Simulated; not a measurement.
# Os5Er, RPBE: a self-consistent calculation at fixed positions

Program: an electronic-structure code (development build), plane waves with its own PAW datasets. The cell is a known structure type with other elements put in, then strained and with its atoms displaced. It was generated, and needn't be a real material.

## Input

Lengths are in Å, energies in eV and positions fractional. Keys for the starting density, mixing and convergence are left out.

```yaml
crystal:
  lattice:
    - [5.245202, -0.019868, 0.045928]
    - [-2.639807, 4.534657, -0.05476]
    - [0.037507, -0.029983, 4.272215]
  atoms:
    - { symbol: Os, position: [0.318183, 0.657052, 0.9918] }
    - { symbol: Os, position: [0.644139, 0.322521, 0.996128] }
    - { symbol: Er, position: [0.014955, 0.98999, 0.951027] }
    - { symbol: Os, position: [0.472588, 0.981021, 0.471103] }
    - { symbol: Os, position: [0.482894, 0.487932, 0.521495] }
    - { symbol: Os, position: [0.973941, 0.466181, 0.494415] }
kpoints:
  mp_grid: { grid: [4, 4, 4], shift: [0.0, 0.0, 0.0] }
magnetization:
  spin_polarized: false
scf:
  occupations: { method: tetrahedron }
  lower_state_search: "off"
hamiltonian:
  pseudopotentials: { kind: paw }
  xc: rpbe
basis:
  ecutwfc: 420
```

## Result

- Free energy: -69083.9343 eV per cell, -11513.9890 eV per atom (its zero depends on the PAW datasets)
- Valence electrons: 102
- k-points at the start of the run: 36
- Spin: not polarised

Electrons near each atom are the smooth valence density's integral over a sphere (radii in Å: Os 1.40, Er 1.40). The spheres may overlap, only waves up to 11 Å⁻¹ are summed, and the values aren't ionic charges.

| Atom | Electrons |
|---|---|
| Os 1 | 15.11 |
| Os 2 | 15.11 |
| Er 3 | 20.11 |
| Os 4 | 15.21 |
| Os 5 | 15.21 |
| Os 6 | 15.17 |

Long-wave Fourier components of the smooth valence density, as its integral over the cell times exp(-iG·r), in electrons:

| h k l | d, Å | Re | Im |
|---|---|---|---|
| 1 -1 0 | 4.552 | -6.45 | -3.13 |
| 0 1 0 | 4.524 | -6.36 | -1.72 |
| 1 0 0 | 4.523 | -7.04 | -4.63 |
| 0 0 1 | 4.271 | 5.05 | 5.26 |
| 1 -1 1 | 3.150 | 14.7 | 4.46 |
| 0 1 -1 | 3.128 | 14.4 | 0.39 |
| 1 0 1 | 3.118 | 14.1 | 2.79 |
| 1 0 -1 | 3.093 | 12.8 | -5.67 |
| 0 1 1 | 3.084 | 13.8 | 3.34 |
| 1 -1 -1 | 3.081 | 13.7 | -10.4 |
| 1 -2 0 | 2.623 | 20.3 | -4.15 |
| 2 -1 0 | 2.622 | 20.1 | -0.89 |
| 1 1 0 | 2.606 | 21.2 | -1.27 |
| 2 -2 0 | 2.276 | 23.3 | -3.86 |

This state isn't known to be the ground state.
